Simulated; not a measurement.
# Mo3N, PBEsol with spin-orbit coupling: a self-consistent calculation at fixed positions

Program: an electronic-structure code (development build), plane waves with its own PAW datasets. The cell is a known structure type with other elements put in, then strained and with its atoms displaced. It was generated, and needn't be a real material.

## Input

Lengths are in Å, energies in eV and positions fractional. Keys for the starting density, mixing and convergence are left out.

```yaml
crystal:
  lattice:
    - [2.036075, 3.528814, 0.001088]
    - [-2.038712, 3.53033, -0.000344]
    - [0.001511, 0.000454, 4.302083]
  atoms:
    - { symbol: Mo, position: [0.000189, 0.997428, 0.496742] }
    - { symbol: Mo, position: [0.331933, 0.335943, 0.005817] }
    - { symbol: Mo, position: [0.670239, 0.658786, 0.997418] }
    - { symbol: "N", position: [0.011177, 0.989808, 0.00664] }
kpoints:
  mp_grid: { grid: [5, 5, 4], shift: [0.0, 0.0, 0.5] }
magnetization:
  noncollinear: true
  spin_orbit: true
scf:
  occupations: { method: fermi_dirac, width: 0.0268 }
hamiltonian:
  pseudopotentials: { kind: paw_fr }
  xc: pbesol
basis:
  ecutwfc: 420
```

## Result

- Free energy: -15070.6713 eV per cell, -3767.6678 eV per atom (its zero depends on the PAW datasets)
- Energy extrapolated to zero smearing: -15070.6610 eV per cell
- Valence electrons: 47
- k-points at the start of the run: 50
- Spin: spinor wavefunctions, with every site's spin moment under 0.01 μB

Electrons near each atom are the smooth valence density's integral over a sphere (radii in Å: Mo 1.40, N 1.02). The spheres may overlap, only waves up to 11 Å⁻¹ are summed, and the values aren't ionic charges.

| Atom | Electrons |
|---|---|
| Mo 1 | 12.41 |
| Mo 2 | 13.23 |
| Mo 3 | 13.22 |
| N 4 | 4.88 |

Long-wave Fourier components of the smooth valence density, as its integral over the cell times exp(-iG·r), in electrons:

| h k l | d, Å | Re | Im |
|---|---|---|---|
| 0 0 1 | 4.302 | 14.4 | -0.59 |
| 0 1 0 | 3.530 | 3.00 | 0.22 |
| 1 1 0 | 3.530 | 3.81 | 0.03 |
| 1 0 0 | 3.528 | 3.77 | -0.21 |
| 0 1 -1 | 2.730 | -10.9 | 0.17 |
| 1 1 1 | 2.729 | -10.2 | -0.40 |
| 1 0 1 | 2.729 | -10.9 | -0.36 |
| 1 1 -1 | 2.728 | -10.9 | 0.01 |
| 0 1 1 | 2.728 | -11.5 | -0.24 |
| 1 0 -1 | 2.727 | -10.3 | 0.05 |
| 0 0 2 | 2.151 | 17.5 | -0.18 |
| 1 2 0 | 2.038 | 15.5 | 0.49 |
| 1 -1 0 | 2.037 | 15.5 | -0.57 |
| 2 1 0 | 2.037 | 15.5 | -0.07 |

A later search on this cell and these settings reached a state 9.6 meV per atom lower, so the state above isn't the ground state.
